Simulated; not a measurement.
# Mg3As3Gd3, a composed functional: a self-consistent calculation at fixed positions

Program: an electronic-structure code (development build), plane waves with its own PAW datasets. The cell is a known structure type with other elements put in, at an estimated volume. It was generated, and needn't be a real material.

## Input

Lengths are in Å, energies in eV and positions fractional. Keys for the starting density, mixing and convergence are left out.

```yaml
crystal:
  lattice:
    - [3.81058491, 6.60012644, 0.0]
    - [-3.81058491, 6.60012644, 0.0]
    - [0.0, 0.0, 4.15884296]
  atoms:
    - { symbol: Mg, position: [0.754, 0.246, 0.5] }
    - { symbol: Mg, position: [0.246, 0.0, 0.5] }
    - { symbol: Mg, position: [0.0, 0.754, 0.5] }
    - { symbol: As, position: [0.0, 0.0, 0.0] }
    - { symbol: As, position: [0.3333, 0.3334, 0.5] }
    - { symbol: As, position: [0.6667, 0.6666, 0.5] }
    - { symbol: Gd, position: [0.4125, 0.5875, 0.0] }
    - { symbol: Gd, position: [0.5875, 0.0, 0.0] }
    - { symbol: Gd, position: [0.0, 0.4125, 0.0] }
kpoints:
  mp_grid: { grid: [3, 3, 4], shift: [0.0, 0.0, 0.5] }
magnetization:
  spin_polarized: false
scf:
  occupations: { method: fermi_dirac, width: 0.0658 }
  lower_state_search: standard
hamiltonian:
  pseudopotentials: { kind: paw }
  xc: { exchange: r2scan, correlation: pbesol }
basis:
  ecutwfc: 500
```

## Result

- Free energy: -48452.6893 eV per cell, -5383.6321 eV per atom (its zero depends on the PAW datasets)
- Energy extrapolated to zero smearing: -48452.6260 eV per cell
- Valence electrons: 129
- k-points at the start of the run: 18 (the crystal's symmetry wasn't imposed)
- Spin: not polarised

Electrons near each atom are the smooth valence density's integral over a sphere (radii in Å: Mg 1.40, As 1.40, Gd 1.40). The spheres may overlap, only waves up to 11 Å⁻¹ are summed, and the values aren't ionic charges.

| Atom | Electrons |
|---|---|
| Mg 1 | 8.91 |
| Mg 2 | 8.91 |
| Mg 3 | 8.91 |
| As 4 | 14.17 |
| As 5 | 14.20 |
| As 6 | 14.20 |
| Gd 7 | 15.89 |
| Gd 8 | 15.89 |
| Gd 9 | 15.89 |

Long-wave Fourier components of the smooth valence density, as its integral over the cell times exp(-iG·r), in electrons:

| h k l | d, Å | Re | Im |
|---|---|---|---|
| 0 1 0 | 6.600 | -1.60 | 0.00 |
| 1 0 0 | 6.600 | -1.58 | 0.00 |
| 1 1 0 | 6.600 | -1.58 | 0.00 |
| 0 0 1 | 4.159 | 3.12 | 0.00 |
| 1 -1 0 | 3.811 | 11.8 | 9.32 |
| 1 2 0 | 3.811 | 11.8 | 9.32 |
| 2 1 0 | 3.811 | 11.8 | -9.32 |
| 0 1 1 | 3.519 | 5.92 | 0.00 |
| 0 1 -1 | 3.519 | 5.92 | 0.01 |
| 1 0 1 | 3.519 | 5.91 | 0.00 |
| 1 0 -1 | 3.519 | 5.89 | 0.00 |
| 1 1 1 | 3.519 | 5.91 | 0.00 |
| 1 1 -1 | 3.519 | 5.89 | 0.00 |
| 0 2 0 | 3.300 | 14.3 | 0.00 |

This state isn't known to be the ground state.
